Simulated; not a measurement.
# Cu4B2O8, PBE +U: a self-consistent calculation at fixed positions

Program: an electronic-structure code (development build), plane waves with its own PAW datasets. The cell is a known structure type with other elements put in, at an estimated volume. It was generated, and needn't be a real material.

## Input

Lengths are in Å, energies in eV and positions fractional. Keys for the starting density, mixing and convergence are left out.

```yaml
crystal:
  lattice:
    - [0.0, 3.92943369, 3.92943369]
    - [3.92943369, 0.0, 3.92943369]
    - [3.92943369, 3.92943369, 0.0]
  atoms:
    - { symbol: Cu, position: [0.625, 0.625, 0.625], spin: 1.0 }
    - { symbol: Cu, position: [0.125, 0.625, 0.625], spin: 1.0 }
    - { symbol: Cu, position: [0.625, 0.625, 0.125], spin: 1.0 }
    - { symbol: Cu, position: [0.625, 0.125, 0.625], spin: 1.0 }
    - { symbol: B, position: [0.0, 0.0, 0.0] }
    - { symbol: B, position: [0.25, 0.25, 0.25] }
    - { symbol: O, position: [0.3675, 0.3675, 0.3675] }
    - { symbol: O, position: [0.3525, 0.8825, 0.8825] }
    - { symbol: O, position: [0.3675, 0.3675, 0.8975] }
    - { symbol: O, position: [0.8825, 0.3525, 0.8825] }
    - { symbol: O, position: [0.8975, 0.3675, 0.3675] }
    - { symbol: O, position: [0.8825, 0.8825, 0.8825] }
    - { symbol: O, position: [0.3675, 0.8975, 0.3675] }
    - { symbol: O, position: [0.8825, 0.8825, 0.3525] }
kpoints:
  mp_grid: { grid: [4, 4, 4], shift: [0.0, 0.0, 0.0] }
magnetization:
  spin_polarized: true
scf:
  occupations: { method: fermi_dirac, width: 0.0412 }
hamiltonian:
  pseudopotentials: { kind: paw }
  xc: pbe
  hubbard:
    projectors: all-electron-ortho-atomic
    sites: [{ species: Cu, l: d, u_eff: 1.15 }]
basis:
  ecutwfc: 420
```

## Result

- Free energy: -31343.2375 eV per cell, -2238.8027 eV per atom (its zero depends on the PAW datasets)
- Energy extrapolated to zero smearing: -31343.2210 eV per cell
- Valence electrons: 130
- k-points at the start of the run: 8
- Spin: collinear
- Total spin moment of the cell: about 6.0 μB

Electrons near each atom are the smooth valence density's integral over a sphere (radii in Å: Cu 1.40, B 1.15, O 0.95). The spheres may overlap, only waves up to 11 Å⁻¹ are summed, and the values aren't ionic charges. The spin moments are the program's own, from other spheres that don't overlap.

| Atom | Electrons | Spin moment, μB |
|---|---|---|
| Cu 1 | 19.10 | 0.76 |
| Cu 2 | 19.10 | 0.76 |
| Cu 3 | 19.10 | 0.76 |
| Cu 4 | 19.10 | 0.76 |
| B 5 | 3.60 | 0.00 |
| B 6 | 3.60 | 0.00 |
| O 7 | 5.72 | 0.31 |
| O 8 | 5.72 | 0.31 |
| O 9 | 5.72 | 0.31 |
| O 10 | 5.72 | 0.31 |
| O 11 | 5.72 | 0.31 |
| O 12 | 5.72 | 0.31 |
| O 13 | 5.72 | 0.31 |
| O 14 | 5.72 | 0.31 |

Long-wave Fourier components of the smooth valence density, as its integral over the cell times exp(-iG·r), in electrons:

| h k l | d, Å | Re | Im |
|---|---|---|---|
| 0 0 1 | 4.537 | -19.4 | 19.4 |
| 0 1 0 | 4.537 | -19.4 | 19.4 |
| 1 0 0 | 4.537 | -19.4 | 19.4 |
| 1 1 1 | 4.537 | -19.4 | -19.4 |
| 0 1 -1 | 2.779 | 2.13 | 0.00 |
| 1 0 -1 | 2.779 | 2.13 | 0.00 |
| 1 1 2 | 2.779 | 2.13 | 0.00 |
| 1 2 1 | 2.779 | 2.13 | 0.00 |
| 1 -1 0 | 2.779 | 2.13 | 0.00 |
| 2 1 1 | 2.779 | 2.13 | 0.00 |
| 0 1 2 | 2.369 | 19.2 | 19.2 |
| 0 2 1 | 2.369 | 19.2 | 19.2 |
| 1 0 2 | 2.369 | 19.2 | 19.2 |
| 1 1 -1 | 2.369 | 19.2 | -19.2 |

This state isn't known to be the ground state.
